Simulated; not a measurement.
# CaAl2Si4Ir2Lu2, r2SCAN: a self-consistent calculation at fixed positions

Program: an electronic-structure code (development build), plane waves with its own PAW datasets. The cell is a stack of two films. It was generated, and needn't be a real material.

## Input

Lengths are in Å, energies in eV and positions fractional. Keys for the starting density, mixing and convergence are left out.

```yaml
crystal:
  lattice:
    - [4.061721, 0.001865, -0.04387]
    - [2.032472, 3.545611, -0.023893]
    - [-0.157949, -0.00814, 14.707057]
  atoms:
    - { symbol: Ca, position: [0.762946, 0.308002, 0.400612], spin: 0.0 }
    - { symbol: Al, position: [0.060305, 0.635834, 0.244195], spin: 0.0 }
    - { symbol: Al, position: [0.38631, 0.994104, 0.120638], spin: 0.0 }
    - { symbol: Si, position: [0.153432, 0.580426, 0.057666], spin: 0.0 }
    - { symbol: Si, position: [0.439566, 0.987992, 0.280288], spin: 0.0 }
    - { symbol: Si, position: [0.49953, 0.139806, 0.933616], spin: 0.0 }
    - { symbol: Si, position: [0.930118, 0.40548, 0.688331], spin: 0.0 }
    - { symbol: Ir, position: [0.535104, 0.182277, 0.687922], spin: 1.0 }
    - { symbol: Ir, position: [0.950536, 0.394046, 0.923232], spin: -1.0 }
    - { symbol: Lu, position: [0.202368, 0.786569, 0.58437], spin: 0.0 }
    - { symbol: Lu, position: [0.1856, 0.818588, 0.811064], spin: 0.0 }
kpoints:
  mp_grid: { grid: [5, 5, 2], shift: [0.5, 0.0, 0.5] }
magnetization:
  spin_polarized: true
scf:
  occupations: { method: fermi_dirac, width: 0.0105 }
hamiltonian:
  pseudopotentials: { kind: paw }
  xc: r2scan
basis:
  ecutwfc: 500
```

## Result

- Free energy: -58844.1976 eV per cell, -5349.4725 eV per atom (its zero depends on the PAW datasets)
- Energy extrapolated to zero smearing: -58844.1967 eV per cell
- Valence electrons: 116
- k-points at the start of the run: 25
- Spin: collinear
- Total spin moment of the cell: about -0.5 μB

Electrons near each atom are the smooth valence density's integral over a sphere (radii in Å: Ca 1.40, Al 1.40, Si 1.40, Ir 1.40, Lu 1.40). The spheres may overlap, only waves up to 11 Å⁻¹ are summed, and the values aren't ionic charges. The spin moments are the program's own, from other spheres that don't overlap.

| Atom | Electrons | Spin moment, μB |
|---|---|---|
| Ca 1 | 8.47 | -0.06 |
| Al 2 | 2.30 | 0.00 |
| Al 3 | 2.34 | -0.01 |
| Si 4 | 3.64 | -0.01 |
| Si 5 | 3.73 | -0.01 |
| Si 6 | 4.62 | 0.00 |
| Si 7 | 4.37 | -0.01 |
| Ir 8 | 16.61 | 0.01 |
| Ir 9 | 16.65 | -0.01 |
| Lu 10 | 23.05 | -0.03 |
| Lu 11 | 23.11 | 0.00 |

Long-wave Fourier components of the smooth valence density, as its integral over the cell times exp(-iG·r), in electrons:

| h k l | d, Å | Re | Im |
|---|---|---|---|
| 0 0 1 | 14.704 | -4.38 | 47.8 |
| 0 0 2 | 7.352 | -7.73 | 2.75 |
| 0 0 3 | 4.902 | 2.30 | 15.2 |
| 0 0 4 | 3.676 | -17.5 | -7.98 |
| 0 1 0 | 3.545 | 5.81 | 11.1 |
| 1 1 0 | 3.525 | 29.8 | 0.76 |
| 1 0 0 | 3.522 | 12.5 | -25.2 |
| 0 1 -1 | 3.447 | 4.74 | -15.8 |
| 0 1 1 | 3.445 | -21.2 | 1.99 |
| 1 1 -1 | 3.443 | -12.5 | -28.3 |
| 1 0 -1 | 3.440 | -12.0 | -1.43 |
| 1 1 1 | 3.413 | -25.6 | 10.2 |
| 1 0 1 | 3.412 | 32.3 | 9.74 |
| 1 1 -2 | 3.203 | -20.9 | -8.36 |

This state isn't known to be the ground state.
